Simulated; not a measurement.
# Ni3Cl3, r2SCAN: a self-consistent calculation at fixed positions

Program: an electronic-structure code (development build), plane waves with its own PAW datasets. The cell is a known structure type with other elements put in, at an estimated volume. It was generated, and needn't be a real material.

## Input

Lengths are in Å, energies in eV and positions fractional. Keys for the starting density, mixing and convergence are left out.

```yaml
crystal:
  lattice:
    - [5.03434583, 2.90658445, 1.09905631]
    - [-5.03434583, 2.90658445, 1.09905631]
    - [0.0, -5.813159, 1.09905631]
  atoms:
    - { symbol: Ni, position: [0.00019, 0.26362, 0.00019] }
    - { symbol: Ni, position: [0.00019, 0.00019, 0.26362] }
    - { symbol: Ni, position: [0.26362, 0.00019, 0.00019] }
    - { symbol: Cl, position: [0.7288, 0.3916, 0.7288] }
    - { symbol: Cl, position: [0.7288, 0.7288, 0.3916] }
    - { symbol: Cl, position: [0.3916, 0.7288, 0.7288] }
kpoints:
  mp_grid: { grid: [6, 6, 6], shift: [0.0, 0.0, 0.0] }
magnetization:
  spin_polarized: false
scf:
  occupations: { method: fermi_dirac, width: 0.0878 }
  lower_state_search: "off"
hamiltonian:
  pseudopotentials: { kind: paw }
  xc: r2scan
basis:
  ecutwfc: 500
```

## Result

- Free energy: -20787.2721 eV per cell, -3464.5454 eV per atom (its zero depends on the PAW datasets)
- Energy extrapolated to zero smearing: -20787.1412 eV per cell
- Valence electrons: 75
- k-points at the start of the run: 32
- Spin: not polarised

Electrons near each atom are the smooth valence density's integral over a sphere (radii in Å: Ni 1.38, Cl 1.28). The spheres may overlap, only waves up to 11 Å⁻¹ are summed, and the values aren't ionic charges.

| Atom | Electrons |
|---|---|
| Ni 1 | 17.52 |
| Ni 2 | 17.52 |
| Ni 3 | 17.52 |
| Cl 4 | 6.35 |
| Cl 5 | 6.35 |
| Cl 6 | 6.35 |

Long-wave Fourier components of the smooth valence density, as its integral over the cell times exp(-iG·r), in electrons:

| h k l | d, Å | Re | Im |
|---|---|---|---|
| 0 1 -1 | 5.034 | 13.2 | 0.00 |
| 1 0 -1 | 5.034 | 13.2 | 0.00 |
| 1 -1 0 | 5.034 | 13.2 | 0.00 |
| 0 0 1 | 3.084 | 22.7 | -8.93 |
| 0 1 0 | 3.084 | 22.7 | -8.93 |
| 1 0 0 | 3.084 | 22.7 | -8.93 |
| 1 1 -2 | 2.907 | -20.4 | -20.4 |
| 1 -2 1 | 2.907 | -20.4 | -20.4 |
| 2 -1 -1 | 2.907 | -20.4 | 20.4 |
| 1 1 -1 | 2.630 | -4.93 | -17.4 |
| 1 -1 1 | 2.630 | -4.93 | -17.4 |
| 1 -1 -1 | 2.630 | -4.93 | 17.4 |
| 0 2 -2 | 2.517 | -11.8 | 0.00 |
| 2 0 -2 | 2.517 | -11.8 | 0.00 |

This state isn't known to be the ground state.
